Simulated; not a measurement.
# Ta, PBE: a self-consistent calculation at fixed positions

Program: an electronic-structure code (development build), plane waves with its own PAW datasets. The system is an isolated atom, molecule or cluster in a periodic box.

## Input

Lengths are in Å, energies in eV and positions fractional. Keys for the starting density, mixing and convergence are left out.

```yaml
crystal:
  lattice:
    - [9.710447, 0.0, 0.0]
    - [0.0, 9.450972, 0.0]
    - [0.0, 0.0, 9.264873]
  atoms:
    - { symbol: Ta, position: [0.5, 0.5, 0.5], spin: 3.0 }
kpoints:
  mp_grid: { grid: [1, 1, 1], shift: [0.0, 0.0, 0.0] }
magnetization:
  spin_polarized: true
scf:
  occupations: { method: fermi_dirac }
hamiltonian:
  pseudopotentials: { kind: paw }
  xc: pbe
basis:
  ecutwfc: 420
```

## Result

- Free energy: -9924.1597 eV per cell, -9924.1597 eV per atom (its zero depends on the PAW datasets)
- Energy extrapolated to zero smearing: -9924.0996 eV per cell
- Valence electrons: 13
- k-points at the start of the run: 1 (the crystal's symmetry wasn't imposed)
- Spin: collinear
- Total spin moment of the cell: about 3.0 μB

Electrons near each atom are the smooth valence density's integral over a sphere (radii in Å: Ta 1.40). The spheres may overlap, only waves up to 11 Å⁻¹ are summed, and the values aren't ionic charges. The spin moments are the program's own, from other spheres that don't overlap.

| Atom | Electrons | Spin moment, μB |
|---|---|---|
| Ta 1 | 10.73 | 3.01 |

Long-wave Fourier components of the smooth valence density, as its integral over the cell times exp(-iG·r), in electrons:

| h k l | d, Å | Re | Im |
|---|---|---|---|
| 1 0 0 | 9.710 | -11.9 | 0.00 |
| 0 1 0 | 9.451 | -11.9 | 0.00 |
| 0 0 1 | 9.265 | -11.9 | 0.00 |
| 1 1 0 | 6.773 | 11.0 | 0.00 |
| 1 -1 0 | 6.773 | 11.0 | 0.00 |
| 1 0 1 | 6.703 | 11.0 | 0.00 |
| 1 0 -1 | 6.703 | 11.0 | 0.00 |
| 0 1 1 | 6.616 | 10.9 | 0.00 |
| 0 1 -1 | 6.616 | 10.9 | 0.00 |
| 1 1 1 | 5.468 | -10.1 | 0.00 |
| 1 1 -1 | 5.468 | -10.2 | 0.00 |
| 1 -1 1 | 5.468 | -10.2 | 0.00 |
| 1 -1 -1 | 5.468 | -10.1 | 0.00 |
| 2 0 0 | 4.855 | 9.59 | 0.00 |

This state isn't known to be the ground state.
